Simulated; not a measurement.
# As4H12, PBE: a self-consistent calculation at fixed positions

Program: an electronic-structure code (development build), plane waves with its own PAW datasets. The cell matches entry 1010133 of the Crystallography Open Database, at 1.031 times its volume per atom.

## Input

Lengths are in Å, energies in eV and positions fractional. Keys for the starting density, mixing and convergence are left out.

```yaml
crystal:
  lattice:
    - [6.465132, 0.0, 0.0]
    - [0.0, 6.465132, 0.0]
    - [0.0, 0.0, 6.465132]
  atoms:
    - { symbol: As, position: [0.25, 0.25, 0.25] }
    - { symbol: As, position: [0.25, 0.75, 0.75] }
    - { symbol: As, position: [0.75, 0.75, 0.25] }
    - { symbol: As, position: [0.75, 0.25, 0.75] }
    - { symbol: H, position: [0.184, 0.5, 0.0] }
    - { symbol: H, position: [0.0, 0.684, 0.5] }
    - { symbol: H, position: [0.816, 0.5, 0.0] }
    - { symbol: H, position: [0.0, 0.316, 0.5] }
    - { symbol: H, position: [0.0, 0.184, 0.5] }
    - { symbol: H, position: [0.5, 0.0, 0.684] }
    - { symbol: H, position: [0.0, 0.816, 0.5] }
    - { symbol: H, position: [0.5, 0.0, 0.316] }
    - { symbol: H, position: [0.316, 0.5, 0.0] }
    - { symbol: H, position: [0.5, 0.0, 0.184] }
    - { symbol: H, position: [0.684, 0.5, 0.0] }
    - { symbol: H, position: [0.5, 0.0, 0.816] }
kpoints:
  mp_grid: { grid: [3, 3, 3], shift: [0.0, 0.0, 0.0] }
magnetization:
  spin_polarized: false
scf:
  occupations: { method: fermi_dirac }
  lower_state_search: "off"
hamiltonian:
  pseudopotentials: { kind: paw }
  xc: pbe
basis:
  ecutwfc: 420
```

## Result

- Free energy: -19600.8740 eV per cell, -1225.0546 eV per atom (its zero depends on the PAW datasets)
- Energy extrapolated to zero smearing: -19600.6783 eV per cell
- Valence electrons: 72
- k-points at the start of the run: 4
- Spin: not polarised

Electrons near each atom are the smooth valence density's integral over a sphere (radii in Å: As 1.40, H 0.66). The spheres may overlap, only waves up to 11 Å⁻¹ are summed, and the values aren't ionic charges.

| Atom | Electrons |
|---|---|
| As 1 | 13.52 |
| As 2 | 13.52 |
| As 3 | 13.52 |
| As 4 | 13.52 |
| H 5 | 0.68 |
| H 6 | 0.68 |
| H 7 | 0.68 |
| H 8 | 0.68 |
| H 9 | 0.68 |
| H 10 | 0.68 |
| H 11 | 0.68 |
| H 12 | 0.68 |
| H 13 | 0.68 |
| H 14 | 0.68 |
| H 15 | 0.68 |
| H 16 | 0.68 |

Long-wave Fourier components of the smooth valence density, as its integral over the cell times exp(-iG·r), in electrons:

| h k l | d, Å | Re | Im |
|---|---|---|---|
| 0 1 1 | 4.572 | -2.93 | 0.00 |
| 0 1 -1 | 4.572 | -2.93 | 0.00 |
| 1 0 1 | 4.572 | -2.93 | 0.00 |
| 1 0 -1 | 4.572 | -2.93 | 0.00 |
| 1 1 0 | 4.572 | -2.93 | 0.00 |
| 1 -1 0 | 4.572 | -2.93 | 0.00 |
| 1 1 1 | 3.733 | 0.00 | 45.1 |
| 1 1 -1 | 3.733 | 0.00 | -45.1 |
| 1 -1 1 | 3.733 | 0.00 | -45.1 |
| 1 -1 -1 | 3.733 | 0.00 | 45.1 |
| 0 0 2 | 3.233 | -38.4 | 0.00 |
| 0 2 0 | 3.233 | -38.4 | 0.00 |
| 2 0 0 | 3.233 | -38.4 | 0.00 |
| 0 1 2 | 2.891 | -4.19 | 0.00 |

This state isn't known to be the ground state.
